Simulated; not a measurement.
# TaS2, PBE: a self-consistent calculation at fixed positions

Program: an electronic-structure code (development build), plane waves with its own PAW datasets. The cell matches entry 9009134 of the Crystallography Open Database, at 1.024 times its volume per atom.

## Input

Lengths are in Å, energies in eV and positions fractional. Keys for the starting density, mixing and convergence are left out.

```yaml
crystal:
  lattice:
    - [1.673271, 2.898185, 0.0]
    - [-1.673271, 2.898185, 0.0]
    - [0.0, -1.932124, 6.145409]
  atoms:
    - { symbol: Ta, position: [0.0, 0.0, 0.0] }
    - { symbol: S, position: [0.25, 0.25, 0.75] }
    - { symbol: S, position: [0.75, 0.75, 0.25] }
kpoints:
  mp_grid: { grid: [6, 6, 3], shift: [0.0, 0.0, 0.5] }
magnetization:
  spin_polarized: false
scf:
  occupations: { method: fermi_dirac }
  lower_state_search: "off"
hamiltonian:
  pseudopotentials: { kind: paw }
  xc: pbe
basis:
  ecutwfc: 420
```

## Result

- Free energy: -11739.4637 eV per cell, -3913.1546 eV per atom (its zero depends on the PAW datasets)
- Energy extrapolated to zero smearing: -11739.4307 eV per cell
- Valence electrons: 25
- k-points at the start of the run: 34
- Spin: not polarised

Electrons near each atom are the smooth valence density's integral over a sphere (radii in Å: Ta 1.40, S 1.32). The spheres may overlap, only waves up to 11 Å⁻¹ are summed, and the values aren't ionic charges.

| Atom | Electrons |
|---|---|
| Ta 1 | 11.32 |
| S 2 | 5.48 |
| S 3 | 5.48 |

Long-wave Fourier components of the smooth valence density, as its integral over the cell times exp(-iG·r), in electrons:

| h k l | d, Å | Re | Im |
|---|---|---|---|
| 0 0 1 | 6.145 | 10.7 | 0.00 |
| 0 0 2 | 3.073 | 1.20 | 0.00 |
| 1 1 -1 | 2.863 | 6.16 | 0.00 |
| 0 1 0 | 2.863 | 6.16 | 0.00 |
| 1 0 0 | 2.863 | 6.16 | 0.00 |
| 0 1 -1 | 2.765 | 1.38 | 0.00 |
| 1 1 0 | 2.765 | 1.38 | 0.00 |
| 1 0 -1 | 2.765 | 1.38 | 0.00 |
| 0 1 1 | 2.454 | 8.34 | 0.00 |
| 1 0 1 | 2.454 | 8.34 | 0.00 |
| 1 1 -2 | 2.454 | 8.34 | 0.00 |
| 0 1 -2 | 2.279 | 4.28 | 0.00 |
| 1 0 -2 | 2.279 | 4.28 | 0.00 |
| 1 1 1 | 2.279 | 4.28 | 0.00 |

This state isn't known to be the ground state.
